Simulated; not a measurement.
# Ga4La4, HSE06: a self-consistent calculation at fixed positions

Program: an electronic-structure code (development build), plane waves with its own PAW datasets. The cell is a known structure type with other elements put in, at an estimated volume. It was generated, and needn't be a real material.

## Input

Lengths are in Å, energies in eV and positions fractional. Keys for the starting density, mixing and convergence are left out.

```yaml
crystal:
  lattice:
    - [0.0, 4.435577, 0.0]
    - [4.435577, 0.0, 0.0]
    - [2.217789, 2.217789, -11.797603]
  atoms:
    - { symbol: Ga, position: [0.335, 0.335, 0.33] }
    - { symbol: Ga, position: [0.085, 0.585, 0.83] }
    - { symbol: Ga, position: [0.415, 0.915, 0.17] }
    - { symbol: Ga, position: [0.665, 0.665, 0.67] }
    - { symbol: La, position: [0.199, 0.199, 0.602] }
    - { symbol: La, position: [0.949, 0.449, 0.102] }
    - { symbol: La, position: [0.551, 0.051, 0.898] }
    - { symbol: La, position: [0.801, 0.801, 0.398] }
kpoints:
  mp_grid: { grid: [3, 3, 1], shift: [0, 0, 0] }
magnetization:
  spin_polarized: false
scf:
  occupations: { method: fermi_dirac, width: 0.1145 }
hamiltonian:
  pseudopotentials: { kind: paw }
  xc: hse06
basis:
  ecutwfc: 420
```

## Result

The hybrid ran on the mesh above. Its free energy and density were then corrected to a 4×4×2 mesh, by adding the change that a PBE run showed between the two meshes.

- Free energy: -40156.9731 eV per cell, -5019.6216 eV per atom (its zero depends on the PAW datasets)
- Valence electrons: 96
- k-points at the start of the run: 4
- Spin: not polarised

Electrons near each atom are the smooth valence density's integral over a sphere (radii in Å: Ga 1.40, La 1.40). The spheres may overlap, only waves up to 11 Å⁻¹ are summed, and the values aren't ionic charges.

| Atom | Electrons |
|---|---|
| Ga 1 | 11.93 |
| Ga 2 | 11.93 |
| Ga 3 | 11.93 |
| Ga 4 | 11.93 |
| La 5 | 8.16 |
| La 6 | 8.16 |
| La 7 | 8.16 |
| La 8 | 8.16 |

Long-wave Fourier components of the smooth valence density, as its integral over the cell times exp(-iG·r), in electrons:

| h k l | d, Å | Re | Im |
|---|---|---|---|
| 0 0 2 | 5.899 | -15.9 | 0.00 |
| 0 1 0 | 4.359 | -6.89 | 6.89 |
| 0 1 1 | 4.359 | -6.88 | -6.88 |
| 1 0 0 | 4.359 | -6.89 | -6.89 |
| 1 0 1 | 4.359 | -6.88 | 6.88 |
| 0 1 2 | 3.864 | 11.4 | -11.4 |
| 0 1 -1 | 3.864 | 11.4 | 11.4 |
| 1 0 2 | 3.864 | 11.4 | 11.4 |
| 1 0 -1 | 3.864 | 11.4 | -11.4 |
| 0 1 3 | 3.232 | 0.15 | 0.15 |
| 0 1 -2 | 3.232 | 0.14 | -0.14 |
| 1 0 3 | 3.232 | 0.15 | -0.15 |
| 1 0 -2 | 3.232 | 0.14 | 0.14 |
| 1 1 0 | 3.031 | -30.4 | 0.00 |

This state isn't known to be the ground state.
